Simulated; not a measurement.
# H4Pd4Nb2Ru2, r2SCAN: a self-consistent calculation at fixed positions

Program: an electronic-structure code (development build), plane waves with its own PAW datasets. The cell is a stack of two films. It was generated, and needn't be a real material.

## Input

Lengths are in Å, energies in eV and positions fractional. Keys for the starting density, mixing and convergence are left out.

```yaml
crystal:
  lattice:
    - [2.811589, 0.04758, 0.014344]
    - [-0.049217, -2.755708, 0.009459]
    - [0.089945, -0.057338, 17.222756]
  atoms:
    - { symbol: H, position: [0.882953, 0.313957, 0.027493] }
    - { symbol: H, position: [0.839705, 0.31301, 0.163323] }
    - { symbol: H, position: [0.842972, 0.361844, 0.296654] }
    - { symbol: H, position: [0.89547, 0.26768, 0.428083] }
    - { symbol: Pd, position: [0.344676, 0.874191, 0.102779] }
    - { symbol: Pd, position: [0.409298, 0.854211, 0.23131] }
    - { symbol: Pd, position: [0.348208, 0.832457, 0.368436] }
    - { symbol: Pd, position: [0.383768, 0.785292, 0.489108] }
    - { symbol: Nb, position: [0.555521, 0.831441, 0.701029] }
    - { symbol: Nb, position: [0.655006, 0.849411, 0.939853] }
    - { symbol: Ru, position: [0.077368, 0.382405, 0.589232] }
    - { symbol: Ru, position: [0.060929, 0.391412, 0.823072] }
kpoints:
  mp_grid: { grid: [6, 6, 1], shift: [0.5, 0.0, 0.0] }
magnetization:
  spin_polarized: false
scf:
  occupations: { method: fermi_dirac }
  lower_state_search: "off"
hamiltonian:
  pseudopotentials: { kind: paw }
  xc: r2scan
basis:
  ecutwfc: 500
```

## Result

- Free energy: -48907.7601 eV per cell, -4075.6467 eV per atom (its zero depends on the PAW datasets)
- Energy extrapolated to zero smearing: -48907.6215 eV per cell
- Valence electrons: 134
- k-points at the start of the run: 18
- Spin: not polarised

Electrons near each atom are the smooth valence density's integral over a sphere (radii in Å: H 0.66, Pd 1.40, Nb 1.40, Ru 1.40). The spheres may overlap, only waves up to 11 Å⁻¹ are summed, and the values aren't ionic charges.

| Atom | Electrons |
|---|---|
| H 1 | 0.61 |
| H 2 | 0.55 |
| H 3 | 0.52 |
| H 4 | 0.57 |
| Pd 5 | 17.55 |
| Pd 6 | 17.70 |
| Pd 7 | 17.95 |
| Pd 8 | 18.22 |
| Nb 9 | 11.58 |
| Nb 10 | 11.49 |
| Ru 11 | 15.64 |
| Ru 12 | 15.31 |

Long-wave Fourier components of the smooth valence density, as its integral over the cell times exp(-iG·r), in electrons:

| h k l | d, Å | Re | Im |
|---|---|---|---|
| 0 0 1 | 17.222 | -11.5 | -5.66 |
| 0 0 2 | 8.611 | 0.14 | -1.24 |
| 0 0 3 | 5.741 | -12.7 | 0.65 |
| 0 0 4 | 4.305 | -6.86 | -3.08 |
| 0 0 5 | 3.444 | -2.22 | 0.37 |
| 0 0 6 | 2.870 | -6.32 | -1.54 |
| 1 0 0 | 2.810 | -21.5 | -30.0 |
| 1 0 1 | 2.778 | -13.9 | 33.9 |
| 1 0 -1 | 2.769 | 17.9 | -10.3 |
| 0 1 0 | 2.754 | 14.2 | 32.9 |
| 0 1 1 | 2.723 | 26.2 | -24.5 |
| 0 1 -1 | 2.717 | -15.2 | 15.6 |
| 1 0 2 | 2.680 | -2.85 | 0.16 |
| 1 0 -2 | 2.663 | 4.08 | -2.20 |

This state isn't known to be the ground state.
